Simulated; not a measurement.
# AlAu2Sc, r2SCAN with spin-orbit coupling: a self-consistent calculation at fixed positions

Program: an electronic-structure code (development build), plane waves with its own PAW datasets. The cell is a known structure type with other elements put in, at an estimated volume. It was generated, and needn't be a real material.

## Input

Lengths are in Å, energies in eV and positions fractional. Keys for the starting density, mixing and convergence are left out.

```yaml
crystal:
  lattice:
    - [0.0, 3.226706, 3.226706]
    - [3.226706, 0.0, 3.226706]
    - [3.226706, 3.226706, 0.0]
  atoms:
    - { symbol: Al, position: [0.0, 0.0, 0.0] }
    - { symbol: Au, position: [0.25, 0.25, 0.25] }
    - { symbol: Au, position: [0.75, 0.75, 0.75] }
    - { symbol: Sc, position: [0.5, 0.5, 0.5] }
kpoints:
  mp_grid: { grid: [5, 5, 5], shift: [0.0, 0.0, 0.0] }
magnetization:
  noncollinear: true
  spin_orbit: true
scf:
  occupations: { method: methfessel_paxton, width: 0.0231 }
hamiltonian:
  pseudopotentials: { kind: paw_fr }
  xc: r2scan
basis:
  ecutwfc: 500
```

## Result

- Free energy: -28960.2664 eV per cell, -7240.0666 eV per atom (its zero depends on the PAW datasets)
- Energy extrapolated to zero smearing: -28960.2663 eV per cell
- Valence electrons: 52
- k-points at the start of the run: 10
- Spin: spinor wavefunctions, with every site's spin moment under 0.01 μB

Electrons near each atom are the smooth valence density's integral over a sphere (radii in Å: Al 1.40, Au 1.40, Sc 1.40). The spheres may overlap, only waves up to 11 Å⁻¹ are summed, and the values aren't ionic charges.

| Atom | Electrons |
|---|---|
| Al 1 | 2.09 |
| Au 2 | 18.05 |
| Au 3 | 18.05 |
| Sc 4 | 9.70 |

Long-wave Fourier components of the smooth valence density, as its integral over the cell times exp(-iG·r), in electrons:

| h k l | d, Å | Re | Im |
|---|---|---|---|
| 0 0 1 | 3.726 | -6.44 | 0.00 |
| 0 1 0 | 3.726 | -6.44 | 0.00 |
| 1 0 0 | 3.726 | -6.44 | 0.00 |
| 1 1 1 | 3.726 | -6.44 | 0.00 |
| 0 1 1 | 3.227 | -17.6 | 0.00 |
| 1 0 1 | 3.227 | -17.6 | 0.00 |
| 1 1 0 | 3.227 | -17.6 | 0.00 |
| 0 1 -1 | 2.282 | 21.9 | 0.00 |
| 1 0 -1 | 2.282 | 21.9 | 0.00 |
| 1 -1 0 | 2.282 | 21.9 | 0.00 |
| 1 1 2 | 2.282 | 21.9 | 0.00 |
| 1 2 1 | 2.282 | 21.9 | 0.00 |
| 2 1 1 | 2.282 | 21.9 | 0.00 |
| 0 2 1 | 1.946 | -4.07 | 0.00 |

This state isn't known to be the ground state.
